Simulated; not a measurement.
# Sr3As3Pr3, r2SCAN: a self-consistent calculation at fixed positions

Program: an electronic-structure code (development build), plane waves with its own PAW datasets. The cell is a known structure type with other elements put in, at an estimated volume. It was generated, and needn't be a real material.

## Input

Lengths are in Å, energies in eV and positions fractional. Keys for the starting density, mixing and convergence are left out.

```yaml
crystal:
  lattice:
    - [4.075818, 7.059521, 0.0]
    - [-4.075818, 7.059521, 0.0]
    - [0.0, 0.0, 4.77395]
  atoms:
    - { symbol: Sr, position: [0.58365, 0.41635, 0.5] }
    - { symbol: Sr, position: [0.41635, 0.0, 0.5] }
    - { symbol: Sr, position: [0.0, 0.58365, 0.5] }
    - { symbol: As, position: [0.0, 0.0, 0.5] }
    - { symbol: As, position: [0.33333, 0.33334, 0.0] }
    - { symbol: As, position: [0.66667, 0.66666, 0.0] }
    - { symbol: Pr, position: [0.24098, 0.75902, 0.0] }
    - { symbol: Pr, position: [0.75902, 0.0, 0.0] }
    - { symbol: Pr, position: [0.0, 0.24098, 0.0] }
kpoints:
  mp_grid: { grid: [3, 3, 4], shift: [0.0, 0.0, 0.0] }
magnetization:
  spin_polarized: false
scf:
  occupations: { method: fermi_dirac }
  lower_state_search: standard
hamiltonian:
  pseudopotentials: { kind: paw }
  xc: r2scan
basis:
  ecutwfc: 500
```

## Result

- Free energy: -46109.4390 eV per cell, -5123.2710 eV per atom (its zero depends on the PAW datasets)
- Energy extrapolated to zero smearing: -46108.9073 eV per cell
- Valence electrons: 114
- k-points at the start of the run: 19 (the crystal's symmetry wasn't imposed)
- Spin: not polarised

Electrons near each atom are the smooth valence density's integral over a sphere (radii in Å: Sr 1.40, As 1.40, Pr 1.40). The spheres may overlap, only waves up to 11 Å⁻¹ are summed, and the values aren't ionic charges.

| Atom | Electrons |
|---|---|
| Sr 1 | 8.03 |
| Sr 2 | 8.03 |
| Sr 3 | 8.03 |
| As 4 | 14.14 |
| As 5 | 14.07 |
| As 6 | 14.07 |
| Pr 7 | 10.49 |
| Pr 8 | 10.48 |
| Pr 9 | 10.49 |

Long-wave Fourier components of the smooth valence density, as its integral over the cell times exp(-iG·r), in electrons:

| h k l | d, Å | Re | Im |
|---|---|---|---|
| 0 1 0 | 7.059 | 6.04 | 0.00 |
| 1 0 0 | 7.059 | 6.05 | 0.00 |
| 1 1 0 | 7.059 | 6.05 | 0.00 |
| 0 0 1 | 4.774 | 18.8 | 0.03 |
| 1 -1 0 | 4.076 | 21.5 | 3.31 |
| 1 2 0 | 4.076 | 21.5 | 3.31 |
| 2 1 0 | 4.076 | 21.5 | -3.31 |
| 0 1 1 | 3.955 | -10.6 | 0.01 |
| 0 1 -1 | 3.955 | -10.6 | -0.01 |
| 1 0 1 | 3.955 | -10.6 | 0.01 |
| 1 0 -1 | 3.955 | -10.6 | -0.01 |
| 1 1 1 | 3.955 | -10.6 | 0.01 |
| 1 1 -1 | 3.955 | -10.6 | -0.01 |
| 0 2 0 | 3.530 | 4.13 | 0.00 |

This state isn't known to be the ground state.
